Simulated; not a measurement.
# RhLiO2, PBE with spin-orbit coupling: a self-consistent calculation at fixed positions

Program: an electronic-structure code (development build), plane waves with its own PAW datasets. The cell matches entry 1008161 of the Crystallography Open Database, at 1.040 times its volume per atom.

## Input

Lengths are in Å, energies in eV and positions fractional. Keys for the starting density, mixing and convergence are left out.

```yaml
crystal:
  lattice:
    - [3.059804, 0.0, 0.0]
    - [-1.529902, 2.649871, 0.0]
    - [-1.529902, 0.88329, 4.829495]
  atoms:
    - { symbol: Rh, position: [0.0, 0.0, 0.0], spin: 1, spin_axis: [-0.2975, 0.17176, 0.93914] }
    - { symbol: Li, position: [0.5, 0.5, 0.5] }
    - { symbol: O, position: [0.25, 0.75, 0.75] }
    - { symbol: O, position: [0.75, 0.25, 0.25] }
kpoints:
  mp_grid: { grid: [7, 7, 4], shift: [0.0, 0.0, 0.5] }
magnetization:
  noncollinear: true
  spin_orbit: true
scf:
  occupations: { method: fermi_dirac }
hamiltonian:
  pseudopotentials: { kind: paw_fr }
  xc: pbe
basis:
  ecutwfc: 420
```

## Result

- Free energy: -7744.0294 eV per cell, -1936.0073 eV per atom (its zero depends on the PAW datasets)
- Energy extrapolated to zero smearing: -7744.0287 eV per cell
- Valence electrons: 32
- k-points at the start of the run: 98
- Spin: spinor wavefunctions, with every site's spin moment under 0.01 μB

Electrons near each atom are the smooth valence density's integral over a sphere (radii in Å: Rh 1.40, Li 1.40, O 0.95). The spheres may overlap, only waves up to 11 Å⁻¹ are summed, and the values aren't ionic charges.

| Atom | Electrons |
|---|---|
| Rh 1 | 16.32 |
| Li 2 | 3.19 |
| O 3 | 5.62 |
| O 4 | 5.62 |

Long-wave Fourier components of the smooth valence density, as its integral over the cell times exp(-iG·r), in electrons:

| h k l | d, Å | Re | Im |
|---|---|---|---|
| 0 0 1 | 4.830 | 11.5 | 0.00 |
| 0 1 0 | 2.607 | 7.64 | 0.00 |
| 1 0 0 | 2.607 | 7.64 | 0.00 |
| 1 -1 -1 | 2.607 | 7.64 | 0.00 |
| 0 1 1 | 2.489 | 2.91 | 0.00 |
| 1 0 -1 | 2.489 | 2.91 | 0.00 |
| 1 -1 0 | 2.489 | 2.91 | 0.00 |
| 0 0 2 | 2.415 | 2.86 | 0.00 |
| 0 1 -1 | 2.139 | 15.4 | 0.00 |
| 1 -1 -2 | 2.139 | 15.4 | 0.00 |
| 1 0 1 | 2.139 | 15.4 | 0.00 |
| 0 1 2 | 1.956 | 5.08 | 0.00 |
| 1 0 -2 | 1.956 | 5.08 | 0.00 |
| 1 -1 1 | 1.956 | 5.08 | 0.00 |

This state isn't known to be the ground state.
